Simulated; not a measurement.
# Ru2HoI2, LDA: a self-consistent calculation at fixed positions

Program: an electronic-structure code (development build), plane waves with its own PAW datasets. The cell is a known structure type with other elements put in, at an estimated volume. It was generated, and needn't be a real material.

## Input

Lengths are in Å, energies in eV and positions fractional. Keys for the starting density, mixing and convergence are left out.

```yaml
crystal:
  lattice:
    - [0.0, 4.7983007, 0.0]
    - [4.7983007, 0.0, 0.0]
    - [2.39915035, 2.39915035, -5.80413986]
  atoms:
    - { symbol: Ru, position: [0.75, 0.25, 0.5], spin: 2, spin_axis: [1.0, 0.0, 0.0] }
    - { symbol: Ru, position: [0.25, 0.75, 0.5], spin: 2, spin_axis: [-0.5, 0.86602, 0.0] }
    - { symbol: Ho, position: [0.0, 0.0, 0.0], spin: 4, spin_axis: [-0.49999, -0.86603, 0.0] }
    - { symbol: I, position: [0.39, 0.39, 0.22] }
    - { symbol: I, position: [0.61, 0.61, 0.78] }
kpoints:
  mp_grid: { grid: [4, 4, 3], shift: [0.5, 0.5, 0.0] }
magnetization:
  noncollinear: true
  spin_orbit: false
scf:
  occupations: { method: fermi_dirac }
hamiltonian:
  pseudopotentials: { kind: paw }
  xc: lda
basis:
  ecutwfc: 420
```

## Result

- Free energy: -37322.0739 eV per cell, -7464.4148 eV per atom (its zero depends on the PAW datasets)
- Energy extrapolated to zero smearing: -37321.7947 eV per cell
- Valence electrons: 87
- k-points at the start of the run: 16
- Spin: spinor wavefunctions
- Total spin moment of the cell: about (-1.7, -2.9, 0.0) μB

Electrons near each atom are the smooth valence density's integral over a sphere (radii in Å: Ru 1.40, Ho 1.40, I 1.40). The spheres may overlap, only waves up to 11 Å⁻¹ are summed, and the values aren't ionic charges. The spin moments are the program's own, under a smooth weight round each atom that overlaps its neighbours', so an atom can show some of a neighbour's spin and they needn't add up to the total.

| Atom | Electrons | Spin moment (x, y, z), μB |
|---|---|---|
| Ru 1 | 14.79 | 0.00, 0.01, 0.00 |
| Ru 2 | 14.79 | 0.00, 0.01, 0.00 |
| Ho 3 | 18.73 | -1.62, -2.79, 0.00 |
| I 4 | 15.18 | 0.00, 0.00, 0.00 |
| I 5 | 15.18 | 0.00, 0.00, 0.00 |

Long-wave Fourier components of the smooth valence density, as its integral over the cell times exp(-iG·r), in electrons:

| h k l | d, Å | Re | Im |
|---|---|---|---|
| 0 0 1 | 5.804 | -4.35 | 0.00 |
| 0 1 0 | 4.434 | -3.41 | 0.00 |
| 0 1 1 | 4.434 | -3.41 | 0.00 |
| 1 0 0 | 4.434 | -3.41 | 0.00 |
| 1 0 1 | 4.434 | -3.41 | 0.00 |
| 1 1 1 | 3.393 | 15.3 | 0.00 |
| 1 -1 0 | 3.393 | 15.3 | 0.00 |
| 0 1 2 | 3.012 | 23.2 | 0.00 |
| 0 1 -1 | 3.012 | 23.2 | 0.00 |
| 1 0 2 | 3.012 | 23.2 | 0.00 |
| 1 0 -1 | 3.012 | 23.2 | 0.00 |
| 1 1 0 | 2.929 | 35.9 | 0.00 |
| 1 1 2 | 2.929 | 35.9 | 0.00 |
| 1 -1 1 | 2.929 | 35.9 | 0.00 |

This state isn't known to be the ground state. An open f shell has many self-consistent states, and a run often ends in a higher one.
